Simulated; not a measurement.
# Si6Sc10, r2SCAN: a self-consistent calculation at fixed positions

Program: an electronic-structure code (development build), plane waves with its own PAW datasets. The cell is a known structure type with other elements put in, at an estimated volume, with no exact symmetry. It was generated, and needn't be a real material.

## Input

Lengths are in Å, energies in eV and positions fractional. Keys for the starting density, mixing and convergence are left out.

```yaml
crystal:
  lattice:
    - [-0.06215456, 6.63058273, 0.04873269]
    - [6.81807125, -0.06215456, -0.02815809]
    - [3.40342514, 3.24013968, -6.21845262]
  atoms:
    - { symbol: Si, position: [0.256577, 0.262737, 0.500028] }
    - { symbol: Si, position: [0.758633, 0.735509, 0.501018] }
    - { symbol: Sc, position: [0.817186, 0.324869, 0.685594] }
    - { symbol: Sc, position: [0.307584, 0.480087, 0.696361] }
    - { symbol: Sc, position: [0.465782, 0.981266, 0.706055] }
    - { symbol: Sc, position: [0.972616, 0.817231, 0.701504] }
    - { symbol: Sc, position: [0.678278, 0.518996, 0.29628] }
    - { symbol: Sc, position: [0.191702, 0.692827, 0.301855] }
    - { symbol: Sc, position: [0.020705, 0.182601, 0.30367] }
    - { symbol: Sc, position: [0.508026, 0.002445, 0.309656] }
    - { symbol: Sc, position: [0.008324, 0.012928, 0.976457] }
    - { symbol: Sc, position: [0.512424, 0.507605, 0.992621] }
    - { symbol: Si, position: [0.873577, 0.368039, 0.005078] }
    - { symbol: Si, position: [0.372218, 0.129768, 0.004684] }
    - { symbol: Si, position: [0.132445, 0.613552, 0.001646] }
    - { symbol: Si, position: [0.621225, 0.879628, 0.000728] }
kpoints:
  mp_grid: { grid: [3, 3, 3], shift: [0.0, 0.5, 0.5] }
magnetization:
  spin_polarized: false
scf:
  occupations: { method: gaussian, width: 0.0361 }
  lower_state_search: "off"
hamiltonian:
  pseudopotentials: { kind: paw }
  xc: r2scan
basis:
  ecutwfc: 500
```

## Result

- Free energy: -25250.4697 eV per cell, -1578.1544 eV per atom (its zero depends on the PAW datasets)
- Energy extrapolated to zero smearing: -25250.4639 eV per cell
- Valence electrons: 134
- k-points at the start of the run: 14
- Spin: not polarised

Electrons near each atom are the smooth valence density's integral over a sphere (radii in Å: Si 1.40, Sc 1.40). The spheres may overlap, only waves up to 11 Å⁻¹ are summed, and the values aren't ionic charges.

| Atom | Electrons |
|---|---|
| Si 1 | 3.58 |
| Si 2 | 3.53 |
| Sc 3 | 9.68 |
| Sc 4 | 9.71 |
| Sc 5 | 9.68 |
| Sc 6 | 9.68 |
| Sc 7 | 9.69 |
| Sc 8 | 9.71 |
| Sc 9 | 9.67 |
| Sc 10 | 9.66 |
| Sc 11 | 9.77 |
| Sc 12 | 9.79 |
| Si 13 | 3.76 |
| Si 14 | 3.76 |
| Si 15 | 3.73 |
| Si 16 | 3.79 |

Long-wave Fourier components of the smooth valence density, as its integral over the cell times exp(-iG·r), in electrons:

| h k l | d, Å | Re | Im |
|---|---|---|---|
| 0 0 1 | 6.228 | 0.36 | 1.61 |
| 0 1 1 | 6.000 | 1.18 | 0.45 |
| 0 1 0 | 5.960 | -0.41 | 0.66 |
| 1 0 0 | 5.887 | -0.28 | -1.60 |
| 1 0 1 | 5.818 | -0.58 | 2.27 |
| 1 -1 0 | 4.797 | 0.70 | -0.35 |
| 1 1 1 | 4.710 | -1.37 | -1.58 |
| 1 -1 -1 | 3.830 | 12.0 | -1.15 |
| 1 -1 1 | 3.771 | 13.6 | 1.45 |
| 1 1 0 | 3.765 | 11.6 | -4.32 |
| 1 1 2 | 3.748 | 12.9 | 2.19 |
| 0 1 2 | 3.559 | -2.32 | 1.86 |
| 1 0 -1 | 3.542 | -0.30 | -1.29 |
| 0 1 -1 | 3.534 | -0.31 | -0.45 |

This state isn't known to be the ground state.
